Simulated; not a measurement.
# F6VNa, PBE with spin-orbit coupling: a self-consistent calculation at fixed positions

Program: an electronic-structure code (development build), plane waves with its own PAW datasets. The cell is a known structure type with other elements put in, at an estimated volume. It was generated, and needn't be a real material.

## Input

Lengths are in Å, energies in eV and positions fractional. Keys for the starting density, mixing and convergence are left out.

```yaml
crystal:
  lattice:
    - [0.0, 4.059208, 4.059208]
    - [4.059208, 0.0, 4.059208]
    - [4.059208, 4.059208, 0.0]
  atoms:
    - { symbol: F, position: [0.788, 0.212, 0.212] }
    - { symbol: F, position: [0.212, 0.788, 0.212] }
    - { symbol: F, position: [0.212, 0.788, 0.788] }
    - { symbol: F, position: [0.788, 0.212, 0.788] }
    - { symbol: F, position: [0.212, 0.212, 0.788] }
    - { symbol: F, position: [0.788, 0.788, 0.212] }
    - { symbol: V, position: [0.0, 0.0, 0.0], spin: 2, spin_axis: [0.70711, 0.70711, 0.0] }
    - { symbol: Na, position: [0.5, 0.5, 0.5] }
kpoints:
  mp_grid: { grid: [4, 4, 4], shift: [0.0, 0.0, 0.0] }
magnetization:
  noncollinear: true
  spin_orbit: true
scf:
  occupations: { method: fermi_dirac, width: 0.0803 }
hamiltonian:
  pseudopotentials: { kind: paw_fr }
  xc: pbe
basis:
  ecutwfc: 420
```

## Result

- Free energy: -9254.6060 eV per cell, -1156.8257 eV per atom (its zero depends on the PAW datasets)
- Energy extrapolated to zero smearing: -9254.6060 eV per cell
- Valence electrons: 64
- k-points at the start of the run: 18
- Spin: spinor wavefunctions, with every site's spin moment under 0.01 μB

Electrons near each atom are the smooth valence density's integral over a sphere (radii in Å: F 0.96, V 1.40, Na 1.40). The spheres may overlap, only waves up to 11 Å⁻¹ are summed, and the values aren't ionic charges.

| Atom | Electrons |
|---|---|
| F 1 | 6.75 |
| F 2 | 6.75 |
| F 3 | 6.75 |
| F 4 | 6.75 |
| F 5 | 6.75 |
| F 6 | 6.75 |
| V 7 | 16.08 |
| Na 8 | 8.29 |

Long-wave Fourier components of the smooth valence density, as the integral over the cell of the density times exp(-iG·r), in electrons:

| h k l | d, Å | Re | Im |
|---|---|---|---|
| 0 0 1 | 4.687 | 11.6 | 0.00 |
| 0 1 0 | 4.687 | 11.6 | 0.00 |
| 1 0 0 | 4.687 | 11.6 | 0.00 |
| 1 1 1 | 4.687 | 11.6 | 0.00 |
| 0 1 1 | 4.059 | 30.5 | 0.00 |
| 1 0 1 | 4.059 | 30.5 | 0.00 |
| 1 1 0 | 4.059 | 30.5 | 0.00 |
| 0 1 -1 | 2.870 | 6.05 | 0.00 |
| 1 0 -1 | 2.870 | 6.05 | 0.00 |
| 1 1 2 | 2.870 | 6.05 | 0.00 |
| 1 2 1 | 2.870 | 6.05 | 0.00 |
| 1 -1 0 | 2.870 | 6.05 | 0.00 |
| 2 1 1 | 2.870 | 6.05 | 0.00 |
| 0 1 2 | 2.448 | -0.97 | 0.00 |

This state isn't known to be the ground state.
